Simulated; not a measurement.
# ErMn2As2, r2SCAN: a self-consistent calculation at fixed positions

Program: an electronic-structure code (development build), plane waves with its own PAW datasets. The cell is a known structure type with other elements put in, at an estimated volume. It was generated, and needn't be a real material.

## Input

Lengths are in Å, energies in eV and positions fractional. Keys for the starting density, mixing and convergence are left out.

```yaml
crystal:
  lattice:
    - [4.395914, 0.0, 0.0]
    - [-2.197957, 3.806976, 0.0]
    - [0.0, 0.0, 7.23158]
  atoms:
    - { symbol: Er, position: [0.0, 0.0, 0.0] }
    - { symbol: Mn, position: [0.3333, 0.6667, 0.62] }
    - { symbol: Mn, position: [0.6667, 0.3333, 0.38] }
    - { symbol: As, position: [0.3333, 0.6667, 0.26] }
    - { symbol: As, position: [0.6667, 0.3333, 0.74] }
kpoints:
  mp_grid: { grid: [5, 5, 3], shift: [0.0, 0.0, 0.5] }
magnetization:
  spin_polarized: false
scf:
  occupations: { method: fermi_dirac }
  lower_state_search: standard
hamiltonian:
  pseudopotentials: { kind: paw }
  xc: r2scan
basis:
  ecutwfc: 500
```

## Result

- Free energy: -29632.3640 eV per cell, -5926.4728 eV per atom (its zero depends on the PAW datasets)
- Energy extrapolated to zero smearing: -29632.0403 eV per cell
- Valence electrons: 82
- k-points at the start of the run: 24
- Spin: not polarised

Electrons near each atom are the smooth valence density's integral over a sphere (radii in Å: Er 1.40, Mn 1.40, As 1.40). The spheres may overlap, only waves up to 11 Å⁻¹ are summed, and the values aren't ionic charges.

| Atom | Electrons |
|---|---|
| Er 1 | 19.83 |
| Mn 2 | 14.07 |
| Mn 3 | 14.07 |
| As 4 | 14.07 |
| As 5 | 14.07 |

Long-wave Fourier components of the smooth valence density, as its integral over the cell times exp(-iG·r), in electrons:

| h k l | d, Å | Re | Im |
|---|---|---|---|
| 0 0 1 | 7.232 | -2.05 | 0.00 |
| 0 1 0 | 3.807 | -6.75 | 0.00 |
| 1 0 0 | 3.807 | -6.75 | 0.00 |
| 1 -1 0 | 3.807 | -6.77 | 0.00 |
| 0 0 2 | 3.616 | -4.79 | 0.00 |
| 0 1 1 | 3.369 | 29.8 | 0.00 |
| 0 1 -1 | 3.369 | 18.7 | 0.00 |
| 1 0 1 | 3.369 | 18.7 | 0.00 |
| 1 0 -1 | 3.369 | 29.8 | 0.00 |
| 1 -1 1 | 3.369 | 29.8 | 0.00 |
| 1 -1 -1 | 3.369 | 18.7 | 0.00 |
| 0 1 2 | 2.622 | 36.1 | 0.00 |
| 0 1 -2 | 2.622 | 7.38 | 0.00 |
| 1 0 2 | 2.622 | 7.38 | 0.00 |

This state isn't known to be the ground state.
